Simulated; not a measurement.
# Co2Se8Sn2Au4, r2SCAN: a self-consistent calculation at fixed positions

Program: an electronic-structure code (development build), plane waves with its own PAW datasets. The cell is a known structure type with other elements put in, then strained and with its atoms displaced. It was generated, and needn't be a real material.

## Input

Lengths are in Å, energies in eV and positions fractional. Keys for the starting density, mixing and convergence are left out.

```yaml
crystal:
  lattice:
    - [-2.921718, 8.837078, 5.936877]
    - [5.856746, 0.054024, -0.074517]
    - [3.029766, 2.929932, -5.859071]
  atoms:
    - { symbol: Co, position: [0.997242, 0.038867, 0.95756], spin: 3.0 }
    - { symbol: Co, position: [0.491959, 0.958655, 0.523797], spin: -3.0 }
    - { symbol: Se, position: [0.174289, 0.313241, 0.964803] }
    - { symbol: Se, position: [0.652835, 0.394769, 0.441876] }
    - { symbol: Se, position: [0.300828, 0.138987, 0.58739] }
    - { symbol: Se, position: [0.830468, 0.089906, 0.096924] }
    - { symbol: Se, position: [0.442145, 0.878942, 0.16919] }
    - { symbol: Se, position: [0.952386, 0.891479, 0.67945] }
    - { symbol: Se, position: [0.045257, 0.569966, 0.372896] }
    - { symbol: Se, position: [0.520646, 0.626385, 0.806632] }
    - { symbol: Sn, position: [0.251082, 0.4975, 0.245694] }
    - { symbol: Sn, position: [0.746827, 0.516585, 0.755969] }
    - { symbol: Au, position: [0.381984, 0.292218, 0.850757] }
    - { symbol: Au, position: [0.863858, 0.279914, 0.386338] }
    - { symbol: Au, position: [0.086405, 0.740687, 0.608936] }
    - { symbol: Au, position: [0.626804, 0.769926, 0.11191] }
kpoints:
  mp_grid: { grid: [2, 4, 3], shift: [0.5, 0.5, 0.5] }
magnetization:
  spin_polarized: true
scf:
  occupations: { method: fermi_dirac, width: 0.0523 }
hamiltonian:
  pseudopotentials: { kind: paw }
  xc: r2scan
basis:
  ecutwfc: 500
```

## Result

- Free energy: -118816.4067 eV per cell, -7426.0254 eV per atom (its zero depends on the PAW datasets)
- Energy extrapolated to zero smearing: -118816.3921 eV per cell
- Valence electrons: 266
- k-points at the start of the run: 12
- Spin: collinear

Electrons near each atom are the smooth valence density's integral over a sphere (radii in Å: Co 1.39, Se 1.40, Sn 1.40, Au 1.40). The spheres may overlap, only waves up to 11 Å⁻¹ are summed, and the values aren't ionic charges. The spin moments are the program's own, from other spheres that don't overlap.

| Atom | Electrons | Spin moment, μB |
|---|---|---|
| Co 1 | 16.40 | 2.12 |
| Co 2 | 16.26 | -2.19 |
| Se 3 | 15.22 | 0.03 |
| Se 4 | 15.12 | -0.03 |
| Se 5 | 15.21 | -0.03 |
| Se 6 | 15.06 | 0.04 |
| Se 7 | 15.13 | -0.03 |
| Se 8 | 15.52 | 0.01 |
| Se 9 | 15.49 | 0.03 |
| Se 10 | 15.77 | -0.03 |
| Sn 11 | 12.22 | 0.00 |
| Sn 12 | 12.10 | 0.00 |
| Au 13 | 18.35 | -0.02 |
| Au 14 | 18.00 | 0.01 |
| Au 15 | 18.25 | 0.02 |
| Au 16 | 17.99 | -0.01 |

Long-wave Fourier components of the smooth valence density, as its integral over the cell times exp(-iG·r), in electrons:

| h k l | d, Å | Re | Im |
|---|---|---|---|
| 1 0 0 | 10.565 | 1.76 | -0.99 |
| 0 0 1 | 6.452 | -6.70 | 9.63 |
| 1 0 -1 | 5.839 | -23.6 | -1.53 |
| 1 -1 -1 | 5.288 | 9.81 | 3.40 |
| 2 0 0 | 5.283 | 29.5 | 5.05 |
| 1 0 1 | 5.225 | 7.20 | -1.47 |
| 0 1 0 | 5.181 | 3.62 | -3.39 |
| 0 1 1 | 5.170 | 11.5 | -1.82 |
| 1 -1 0 | 5.048 | 13.9 | 11.3 |
| 2 -1 -1 | 4.385 | -5.01 | 4.36 |
| 2 0 -1 | 4.362 | -3.23 | -12.8 |
| 1 1 0 | 4.336 | -4.73 | -8.09 |
| 1 1 1 | 4.189 | -8.65 | -0.43 |
| 2 -1 0 | 4.111 | -6.91 | -11.8 |

This state isn't known to be the ground state.
